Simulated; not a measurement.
# Ag3O3, r2SCAN: a self-consistent calculation at fixed positions

Program: an electronic-structure code (development build), plane waves with its own PAW datasets. The cell is a crystal's, with a point defect. It was generated, and needn't be a real material.

## Input

Lengths are in Å, energies in eV and positions fractional. Keys for the starting density, mixing and convergence are left out.

```yaml
crystal:
  lattice:
    - [4.941329, 2.706279, 1.220266]
    - [-4.843537, 2.606815, 1.043453]
    - [-0.037243, -5.316942, 1.141589]
  atoms:
    - { symbol: Ag, position: [0.531509, 0.523456, 0.045555] }
    - { symbol: Ag, position: [0.007414, 0.490962, 0.491476] }
    - { symbol: Ag, position: [0.476252, 0.996047, 0.491817] }
    - { symbol: O, position: [0.864147, 0.127932, 0.017452] }
    - { symbol: O, position: [0.988943, 0.836507, 0.114766] }
    - { symbol: O, position: [0.167254, 0.014977, 0.903643] }
kpoints:
  mp_grid: { grid: [6, 6, 6], shift: [0.5, 0.0, 0.5] }
magnetization:
  spin_polarized: false
scf:
  occupations: { method: fermi_dirac }
  lower_state_search: "off"
hamiltonian:
  pseudopotentials: { kind: paw }
  xc: r2scan
total_charge: 1
basis:
  ecutwfc: 500
```

## Result

- Free energy: -24515.7382 eV per cell, -4085.9564 eV per atom (its zero depends on the PAW datasets)
- Energy extrapolated to zero smearing: -24515.6404 eV per cell
- Valence electrons: 74
- k-points at the start of the run: 108
- Spin: not polarised

Electrons near each atom are the smooth valence density's integral over a sphere (radii in Å: Ag 1.40, O 0.95). The spheres may overlap, only waves up to 11 Å⁻¹ are summed, and the values aren't ionic charges.

| Atom | Electrons |
|---|---|
| Ag 1 | 17.91 |
| Ag 2 | 18.02 |
| Ag 3 | 17.89 |
| O 4 | 5.38 |
| O 5 | 5.36 |
| O 6 | 5.34 |

Long-wave Fourier components of the smooth valence density, as its integral over the cell times exp(-iG·r), in electrons:

| h k l | d, Å | Re | Im |
|---|---|---|---|
| 1 -1 0 | 4.889 | -10.0 | -4.55 |
| 1 0 -1 | 4.711 | -9.29 | 4.59 |
| 0 1 -1 | 4.629 | -8.25 | -3.33 |
| 1 0 0 | 3.188 | -3.13 | -0.17 |
| 0 0 1 | 3.134 | -2.09 | -5.89 |
| 0 1 0 | 3.112 | -2.99 | 1.64 |
| 2 -1 -1 | 2.805 | -15.0 | -6.19 |
| 1 -2 1 | 2.753 | -14.2 | 5.42 |
| 1 -1 1 | 2.668 | 36.8 | -3.62 |
| 1 1 -2 | 2.657 | -13.9 | 3.35 |
| 1 -1 -1 | 2.609 | 36.2 | 0.71 |
| 1 1 -1 | 2.585 | 35.4 | 0.76 |
| 2 -2 0 | 2.445 | 25.0 | -8.20 |
| 2 -1 0 | 2.376 | -12.3 | 3.01 |

This state isn't known to be the ground state.
